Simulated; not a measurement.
# Pt10Mo5, BLYP: a self-consistent calculation at fixed positions

Program: an electronic-structure code (development build), plane waves with its own PAW datasets. The cell is a slab in vacuum. It was generated, and needn't be a real material.

## Input

Lengths are in Å, energies in eV and positions fractional. Keys for the starting density, mixing and convergence are left out.

```yaml
crystal:
  lattice:
    - [6.231615, 0.0, 0.0]
    - [-1.288037, 3.608617, 0.0]
    - [0.0, 0.0, 22.091961]
  atoms:
    - { symbol: Pt, position: [0.986575, 0.53495, 0.082206] }
    - { symbol: Pt, position: [0.323691, 0.699675, 0.178494] }
    - { symbol: Pt, position: [0.665999, 0.843998, 0.259599] }
    - { symbol: Pt, position: [0.032511, 0.015188, 0.34572] }
    - { symbol: Pt, position: [0.351453, 0.152858, 0.444428] }
    - { symbol: Pt, position: [0.96025, 0.510973, 0.44998] }
    - { symbol: Pt, position: [0.61801, 0.840857, 0.095292] }
    - { symbol: Pt, position: [0.969289, 0.983685, 0.182722] }
    - { symbol: Pt, position: [0.286066, 0.188318, 0.269557] }
    - { symbol: Pt, position: [0.630472, 0.304114, 0.35981] }
    - { symbol: Mo, position: [0.334378, 0.198035, 0.09595] }
    - { symbol: Mo, position: [0.63967, 0.368347, 0.178248] }
    - { symbol: Mo, position: [0.981857, 0.507703, 0.261267] }
    - { symbol: Mo, position: [0.326887, 0.657227, 0.360922] }
    - { symbol: Mo, position: [0.633033, 0.845178, 0.444204] }
kpoints:
  mp_grid: { grid: [3, 5, 1], shift: [0.5, 0.0, 0.0] }
magnetization:
  spin_polarized: false
scf:
  occupations: { method: fermi_dirac, width: 0.0578 }
  lower_state_search: "off"
hamiltonian:
  pseudopotentials: { kind: paw }
  xc: blyp
basis:
  ecutwfc: 420
```

## Result

- Free energy: -150330.1626 eV per cell, -10022.0108 eV per atom (its zero depends on the PAW datasets)
- Energy extrapolated to zero smearing: -150330.0869 eV per cell
- Valence electrons: 250
- k-points at the start of the run: 8
- Spin: not polarised

Electrons near each atom are the smooth valence density's integral over a sphere (radii in Å: Pt 1.40, Mo 1.40). The spheres may overlap, only waves up to 11 Å⁻¹ are summed, and the values aren't ionic charges.

| Atom | Electrons |
|---|---|
| Pt 1 | 16.85 |
| Pt 2 | 17.43 |
| Pt 3 | 17.39 |
| Pt 4 | 17.49 |
| Pt 5 | 17.25 |
| Pt 6 | 16.88 |
| Pt 7 | 17.25 |
| Pt 8 | 17.44 |
| Pt 9 | 17.60 |
| Pt 10 | 17.31 |
| Mo 11 | 12.77 |
| Mo 12 | 13.07 |
| Mo 13 | 13.03 |
| Mo 14 | 12.99 |
| Mo 15 | 12.78 |

Long-wave Fourier components of the smooth valence density, as its integral over the cell times exp(-iG·r), in electrons:

| h k l | d, Å | Re | Im |
|---|---|---|---|
| 0 0 1 | 22.092 | -18.5 | -176 |
| 0 0 2 | 11.046 | -32.1 | 3.95 |
| 0 0 3 | 7.364 | -21.4 | -45.8 |
| 1 0 0 | 5.869 | -3.51 | -2.70 |
| 1 0 1 | 5.672 | -0.48 | 4.71 |
| 1 0 -1 | 5.672 | 5.53 | 0.89 |
| 0 0 4 | 5.523 | -22.7 | 16.7 |
| 1 0 2 | 5.183 | 0.81 | 1.82 |
| 1 0 -2 | 5.183 | -6.70 | 4.03 |
| 1 0 3 | 4.590 | 4.63 | 6.43 |
| 1 0 -3 | 4.590 | 2.44 | -11.5 |
| 0 0 5 | 4.418 | -10.6 | -23.8 |
| 1 0 4 | 4.022 | 9.92 | -4.14 |
| 1 0 -4 | 4.022 | 11.5 | 8.30 |

This state isn't known to be the ground state.
